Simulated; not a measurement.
# Al2Si2Na2, PBE: a self-consistent calculation at fixed positions

Program: an electronic-structure code (development build), plane waves with its own PAW datasets. The cell is strained, with displaced atoms. It was generated, and needn't be a real material.

## Input

Lengths are in Å, energies in eV and positions fractional. Keys for the starting density, mixing and convergence are left out.

```yaml
crystal:
  lattice:
    - [4.032992, 0.068295, -0.025751]
    - [0.068295, 3.979292, -0.02169]
    - [-0.045953, -0.038707, 7.253883]
  atoms:
    - { symbol: Al, position: [0.77125, 0.253092, 0.994639] }
    - { symbol: Al, position: [0.223769, 0.757412, 0.012201] }
    - { symbol: Si, position: [0.2493, 0.251167, 0.207989] }
    - { symbol: Si, position: [0.719473, 0.753016, 0.77428] }
    - { symbol: Na, position: [0.257937, 0.296051, 0.61364] }
    - { symbol: Na, position: [0.738693, 0.772262, 0.38596] }
kpoints:
  mp_grid: { grid: [5, 5, 3], shift: [0.5, 0.5, 0.5] }
magnetization:
  spin_polarized: false
scf:
  occupations: { method: fermi_dirac }
  lower_state_search: "off"
hamiltonian:
  pseudopotentials: { kind: paw }
  xc: pbe
basis:
  ecutwfc: 420
```

## Result

- Free energy: -5319.6669 eV per cell, -886.6111 eV per atom (its zero depends on the PAW datasets)
- Energy extrapolated to zero smearing: -5319.6632 eV per cell
- Valence electrons: 32
- k-points at the start of the run: 38
- Spin: not polarised

Electrons near each atom are the smooth valence density's integral over a sphere (radii in Å: Al 1.40, Si 1.40, Na 1.40). The spheres may overlap, only waves up to 11 Å⁻¹ are summed, and the values aren't ionic charges.

| Atom | Electrons |
|---|---|
| Al 1 | 2.26 |
| Al 2 | 2.28 |
| Si 3 | 3.49 |
| Si 4 | 3.35 |
| Na 5 | 8.34 |
| Na 6 | 8.33 |

Long-wave Fourier components of the smooth valence density, as the integral over the cell of the density times exp(-iG·r), in electrons:

| h k l | d, Å | Re | Im |
|---|---|---|---|
| 0 0 1 | 7.253 | -6.67 | -0.01 |
| 1 0 0 | 4.031 | -0.91 | -0.06 |
| 0 1 0 | 3.977 | -1.02 | 0.22 |
| 0 0 2 | 3.627 | 0.61 | -0.42 |
| 1 0 -1 | 3.542 | -5.00 | 0.07 |
| 1 0 1 | 3.505 | 6.76 | -0.40 |
| 0 1 -1 | 3.503 | -5.04 | 1.59 |
| 0 1 1 | 3.472 | 6.69 | -2.27 |
| 1 1 0 | 2.881 | -13.9 | 2.43 |
| 1 -1 0 | 2.784 | 13.6 | 3.04 |
| 1 0 -2 | 2.713 | 13.5 | 0.13 |
| 0 1 -2 | 2.694 | 12.7 | -2.73 |
| 1 1 -1 | 2.692 | 10.5 | -2.20 |
| 1 0 2 | 2.679 | -13.1 | -0.27 |

This state isn't known to be the ground state.
